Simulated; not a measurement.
# O4H2Co2, r2SCAN +U: a self-consistent calculation at fixed positions

Program: an electronic-structure code (development build), plane waves with its own PAW datasets. The cell is a known structure type with other elements put in, at an estimated volume. It was generated, and needn't be a real material.

## Input

Lengths are in Å, energies in eV and positions fractional. Keys for the starting density, mixing and convergence are left out.

```yaml
crystal:
  lattice:
    - [4.84492105, 0.0, 0.0]
    - [0.0, 4.30703853, 0.0]
    - [0.0, 0.0, 2.94592693]
  atoms:
    - { symbol: O, position: [0.616, 0.991, 0.0] }
    - { symbol: O, position: [0.116, 0.009, 0.5] }
    - { symbol: H, position: [0.492, 0.178, 0.0] }
    - { symbol: H, position: [0.992, 0.822, 0.5] }
    - { symbol: Co, position: [0.0, 0.25, 0.0], spin: 3.0 }
    - { symbol: Co, position: [0.5, 0.75, 0.5], spin: -3.0 }
    - { symbol: O, position: [0.306, 0.486, 0.0] }
    - { symbol: O, position: [0.806, 0.514, 0.5] }
kpoints:
  mp_grid: { grid: [4, 4, 6], shift: [0.5, 0.0, 0.0] }
magnetization:
  spin_polarized: true
scf:
  occupations: { method: fermi_dirac }
hamiltonian:
  pseudopotentials: { kind: paw }
  xc: r2scan
  hubbard:
    projectors: all-electron-ortho-atomic
    sites: [{ species: Co, l: d, u_eff: 3.91 }]
basis:
  ecutwfc: 500
```

## Result

- Free energy: -12564.0117 eV per cell, -1570.5015 eV per atom (its zero depends on the PAW datasets)
- Energy extrapolated to zero smearing: -12564.0117 eV per cell
- Valence electrons: 60
- k-points at the start of the run: 32
- Spin: collinear
- Total spin moment of the cell: about 0.0 μB

Electrons near each atom are the smooth valence density's integral over a sphere (radii in Å: O 0.95, H 0.66, Co 1.39). The spheres may overlap, only waves up to 11 Å⁻¹ are summed, and the values aren't ionic charges. The spin moments are the program's own, from other spheres that don't overlap.

| Atom | Electrons | Spin moment, μB |
|---|---|---|
| O 1 | 5.98 | -0.05 |
| O 2 | 5.98 | 0.05 |
| H 3 | 1.00 | 0.00 |
| H 4 | 1.00 | 0.00 |
| Co 5 | 17.25 | 2.88 |
| Co 6 | 17.25 | -2.88 |
| O 7 | 5.75 | 0.12 |
| O 8 | 5.75 | -0.12 |

Long-wave Fourier components of the smooth valence density, as the integral over the cell of the density times exp(-iG·r), in electrons:

| h k l | d, Å | Re | Im |
|---|---|---|---|
| 0 1 0 | 4.307 | 0.54 | 0.00 |
| 1 1 0 | 3.219 | -1.18 | -24.5 |
| 1 -1 0 | 3.219 | 1.18 | 24.5 |
| 1 0 1 | 2.517 | 12.9 | -2.21 |
| 1 0 -1 | 2.517 | 12.9 | -2.21 |
| 0 1 1 | 2.432 | 0.00 | -22.8 |
| 0 1 -1 | 2.432 | 0.00 | -22.8 |
| 2 0 0 | 2.422 | 17.8 | -2.69 |
| 1 1 1 | 2.173 | -3.12 | 10.8 |
| 1 1 -1 | 2.173 | -3.12 | 10.8 |
| 1 -1 1 | 2.173 | -3.12 | 10.8 |
| 1 -1 -1 | 2.173 | -3.12 | 10.8 |
| 0 2 0 | 2.154 | -7.16 | 0.00 |
| 2 1 0 | 2.111 | 6.06 | -10.8 |

This state isn't known to be the ground state.
